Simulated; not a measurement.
# Se6Be4, LDA with spin-orbit coupling: a self-consistent calculation at fixed positions

Program: an electronic-structure code (development build), plane waves with its own PAW datasets. The cell is a known structure type with other elements put in, then strained and with its atoms displaced. It was generated, and needn't be a real material.

## Input

Lengths are in Å, energies in eV and positions fractional. Keys for the starting density, mixing and convergence are left out.

```yaml
crystal:
  lattice:
    - [0.078776, 6.360019, -0.067414]
    - [5.482221, -3.111651, 0.08716]
    - [3.517513, 0.107043, -6.050852]
  atoms:
    - { symbol: Se, position: [0.748941, 0.342581, 0.995341] }
    - { symbol: Se, position: [0.591642, 0.340453, 0.499955] }
    - { symbol: Se, position: [0.079688, 0.019747, 0.99163] }
    - { symbol: Se, position: [0.927995, 0.018704, 0.491822] }
    - { symbol: Se, position: [0.413904, 0.678132, 0.991464] }
    - { symbol: Se, position: [0.259642, 0.671268, 0.504486] }
    - { symbol: Be, position: [0.463019, 0.07656, 0.87692] }
    - { symbol: Be, position: [0.627883, 0.096506, 0.37076] }
    - { symbol: Be, position: [0.121784, 0.417015, 0.881789] }
    - { symbol: Be, position: [0.304159, 0.418544, 0.368018] }
kpoints:
  mp_grid: { grid: [4, 4, 3], shift: [0.5, 0.5, 0.0] }
magnetization:
  noncollinear: true
  spin_orbit: true
scf:
  occupations: { method: fermi_dirac }
hamiltonian:
  pseudopotentials: { kind: paw_fr }
  xc: lda
basis:
  ecutwfc: 420
```

## Result

- Free energy: -32655.9097 eV per cell, -3265.5910 eV per atom (its zero depends on the PAW datasets)
- Energy extrapolated to zero smearing: -32655.7932 eV per cell
- Valence electrons: 104
- k-points at the start of the run: 24
- Spin: spinor wavefunctions, with every site's spin moment under 0.01 μB

Electrons near each atom are the smooth valence density's integral over a sphere (radii in Å: Se 1.40, Be 1.31). The spheres may overlap, only waves up to 11 Å⁻¹ are summed, and the values aren't ionic charges.

| Atom | Electrons |
|---|---|
| Se 1 | 15.02 |
| Se 2 | 15.04 |
| Se 3 | 14.83 |
| Se 4 | 14.82 |
| Se 5 | 15.06 |
| Se 6 | 14.97 |
| Be 7 | 2.03 |
| Be 8 | 2.03 |
| Be 9 | 2.14 |
| Be 10 | 1.97 |

Long-wave Fourier components of the smooth valence density, as its integral over the cell times exp(-iG·r), in electrons:

| h k l | d, Å | Re | Im |
|---|---|---|---|
| 0 0 1 | 6.084 | 0.12 | 1.49 |
| 1 0 0 | 5.327 | -1.47 | -1.61 |
| 1 -1 0 | 5.274 | -1.73 | 3.40 |
| 0 1 1 | 5.228 | -0.42 | -0.32 |
| 0 1 0 | 4.800 | -0.30 | -4.22 |
| 1 0 1 | 4.754 | 2.37 | -0.30 |
| 1 -1 -1 | 4.605 | -0.74 | 0.99 |
| 1 -1 1 | 3.563 | 0.13 | -1.05 |
| 1 0 -1 | 3.530 | -0.68 | 0.08 |
| 0 1 2 | 3.454 | 1.53 | 0.09 |
| 1 1 1 | 3.219 | -2.24 | -32.5 |
| 2 -1 0 | 3.179 | 40.0 | 1.08 |
| 1 -2 -1 | 3.149 | 3.03 | -32.1 |
| 0 1 -1 | 3.097 | 0.91 | 0.79 |

This state isn't known to be the ground state.
